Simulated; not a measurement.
# Ir5Ce, PBE +U: a self-consistent calculation at fixed positions

Program: an electronic-structure code (development build), plane waves with its own PAW datasets. The cell is a known structure type with other elements put in, at an estimated volume. It was generated, and needn't be a real material.

## Input

Lengths are in Å, energies in eV and positions fractional. Keys for the starting density, mixing and convergence are left out.

```yaml
crystal:
  lattice:
    - [2.65775602, 4.6033647, 0.0]
    - [-2.65775602, 4.6033647, 0.0]
    - [0.0, 0.0, 4.13230933]
  atoms:
    - { symbol: Ir, position: [0.3333, 0.3334, 0.0] }
    - { symbol: Ir, position: [0.6666, 0.6667, 0.0] }
    - { symbol: Ce, position: [0.0, 0.0, 0.0] }
    - { symbol: Ir, position: [0.5, 0.5, 0.5] }
    - { symbol: Ir, position: [0.5, 0.0, 0.5] }
    - { symbol: Ir, position: [0.0, 0.5, 0.5] }
kpoints:
  mp_grid: { grid: [4, 4, 4], shift: [0.0, 0.0, 0.0] }
magnetization:
  spin_polarized: true
scf:
  occupations: { method: fermi_dirac }
hamiltonian:
  pseudopotentials: { kind: paw }
  xc: pbe
  hubbard:
    projectors: all-electron-ortho-atomic
    sites: [{ species: Ce, l: f, u_eff: 6.73 }]
basis:
  ecutwfc: 420
```

## Result

- Free energy: -66252.3540 eV per cell, -11042.0590 eV per atom (its zero depends on the PAW datasets)
- Energy extrapolated to zero smearing: -66252.2575 eV per cell
- Valence electrons: 97
- k-points at the start of the run: 21
- Spin: collinear
- Total spin moment of the cell: about 0.9 μB

Electrons near each atom are the smooth valence density's integral over a sphere (radii in Å: Ir 1.40, Ce 1.40). The spheres may overlap, only waves up to 11 Å⁻¹ are summed, and the values aren't ionic charges. The spin moments are the program's own, from other spheres that don't overlap.

| Atom | Electrons | Spin moment, μB |
|---|---|---|
| Ir 1 | 16.35 | -0.03 |
| Ir 2 | 16.35 | -0.03 |
| Ce 3 | 9.38 | 0.97 |
| Ir 4 | 16.32 | -0.01 |
| Ir 5 | 16.32 | -0.02 |
| Ir 6 | 16.32 | -0.02 |

Eigenvalues of the Hubbard occupation matrices (spin up; spin down):

- Ce 3 4f: 0.01 0.01 0.01 0.01 0.01 0.01 0.98; 0.01 0.01 0.01 0.01 0.01 0.01 0.01

Long-wave Fourier components of the smooth valence density, as its integral over the cell times exp(-iG·r), in electrons:

| h k l | d, Å | Re | Im |
|---|---|---|---|
| 0 1 0 | 4.603 | -19.0 | 0.00 |
| 1 0 0 | 4.603 | -19.0 | 0.00 |
| 1 1 0 | 4.603 | -19.0 | 0.00 |
| 0 0 1 | 4.132 | -5.53 | 0.00 |
| 0 1 1 | 3.075 | 4.73 | 0.00 |
| 0 1 -1 | 3.075 | 4.73 | 0.00 |
| 1 0 1 | 3.075 | 4.73 | 0.00 |
| 1 0 -1 | 3.075 | 4.73 | 0.00 |
| 1 1 1 | 3.075 | 4.73 | 0.00 |
| 1 1 -1 | 3.075 | 4.73 | 0.00 |
| 1 -1 0 | 2.658 | 12.1 | 0.01 |
| 1 2 0 | 2.658 | 12.1 | -0.01 |
| 2 1 0 | 2.658 | 12.1 | 0.01 |
| 0 2 0 | 2.302 | 16.8 | 0.00 |

This state isn't known to be the ground state. An open f shell has many self-consistent states, and a run often ends in a higher one.
